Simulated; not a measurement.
# CdCrF6, PBE with spin-orbit coupling: a self-consistent calculation at fixed positions

Program: an electronic-structure code (development build), plane waves with its own PAW datasets. The cell is strained, with displaced atoms. It was generated, and needn't be a real material.

## Input

Lengths are in Å, energies in eV and positions fractional. Keys for the starting density, mixing and convergence are left out.

```yaml
crystal:
  lattice:
    - [2.491818, 4.459005, 0.060674]
    - [-2.727919, 4.595318, 0.073303]
    - [0.067173, -2.947503, 4.601336]
  atoms:
    - { symbol: Cd, position: [0.478859, 0.493876, 0.459027] }
    - { symbol: Cr, position: [0.948258, 0.055604, 0.990519], spin: 3, spin_axis: [0.48779, 0.87288, 0.01188] }
    - { symbol: F, position: [0.259214, 0.594345, 0.760544] }
    - { symbol: F, position: [0.928775, 0.195986, 0.767006] }
    - { symbol: F, position: [0.65933, 0.890344, 0.795265] }
    - { symbol: F, position: [0.845143, 0.34664, 0.262867] }
    - { symbol: F, position: [0.11565, 0.774898, 0.242124] }
    - { symbol: F, position: [0.345739, 0.083356, 0.187793] }
kpoints:
  mp_grid: { grid: [4, 4, 4], shift: [0.5, 0.0, 0.5] }
magnetization:
  noncollinear: true
  spin_orbit: true
scf:
  occupations: { method: gaussian, width: 0.1214 }
hamiltonian:
  pseudopotentials: { kind: paw_fr }
  xc: pbe
total_charge: -1
basis:
  ecutwfc: 420
```

## Result

- Free energy: -16480.1736 eV per cell, -2060.0217 eV per atom (its zero depends on the PAW datasets)
- Energy extrapolated to zero smearing: -16480.1736 eV per cell
- Valence electrons: 77
- k-points at the start of the run: 64
- Spin: spinor wavefunctions
- Total spin moment of the cell: about (2.9, 0.5, 0.6) μB

Electrons near each atom are the smooth valence density's integral over a sphere (radii in Å: Cd 1.40, Cr 1.40, F 0.96). The spheres may overlap, only waves up to 11 Å⁻¹ are summed, and the values aren't ionic charges. The spin moments are the program's own, under a smooth weight round each atom that overlaps its neighbours', so an atom can show some of a neighbour's spin and they needn't add up to the total.

| Atom | Electrons | Spin moment (x, y, z), μB |
|---|---|---|
| Cd 1 | 18.84 | 0.02, 0.00, 0.00 |
| Cr 2 | 16.07 | 2.38, 0.44, 0.51 |
| F 3 | 6.71 | 0.04, 0.01, 0.01 |
| F 4 | 6.85 | 0.39, 0.07, 0.09 |
| F 5 | 6.79 | 0.29, 0.05, 0.06 |
| F 6 | 6.88 | 0.41, 0.07, 0.09 |
| F 7 | 6.77 | 0.08, 0.01, 0.02 |
| F 8 | 6.76 | 0.19, 0.04, 0.04 |

Long-wave Fourier components of the smooth valence density, as its integral over the cell times exp(-iG·r), in electrons:

| h k l | d, Å | Re | Im |
|---|---|---|---|
| 0 0 1 | 4.644 | 0.58 | -3.27 |
| 0 1 0 | 4.412 | -1.10 | -4.85 |
| 1 1 -1 | 4.263 | -1.20 | -0.18 |
| 1 0 0 | 4.226 | 1.11 | -1.18 |
| 1 1 0 | 3.845 | 29.2 | 0.41 |
| 0 1 -1 | 3.819 | 31.2 | -6.28 |
| 1 0 -1 | 3.712 | 28.3 | 2.50 |
| 0 1 1 | 2.807 | 21.1 | 0.61 |
| 1 0 1 | 2.751 | 13.9 | 4.69 |
| 1 1 -2 | 2.720 | 16.5 | -6.05 |
| 1 2 -1 | 2.670 | 2.54 | -5.77 |
| 1 -1 0 | 2.607 | 8.02 | 11.5 |
| 2 1 -1 | 2.553 | 8.60 | 3.64 |
| 1 1 1 | 2.405 | -9.90 | -4.00 |

This state isn't known to be the ground state.
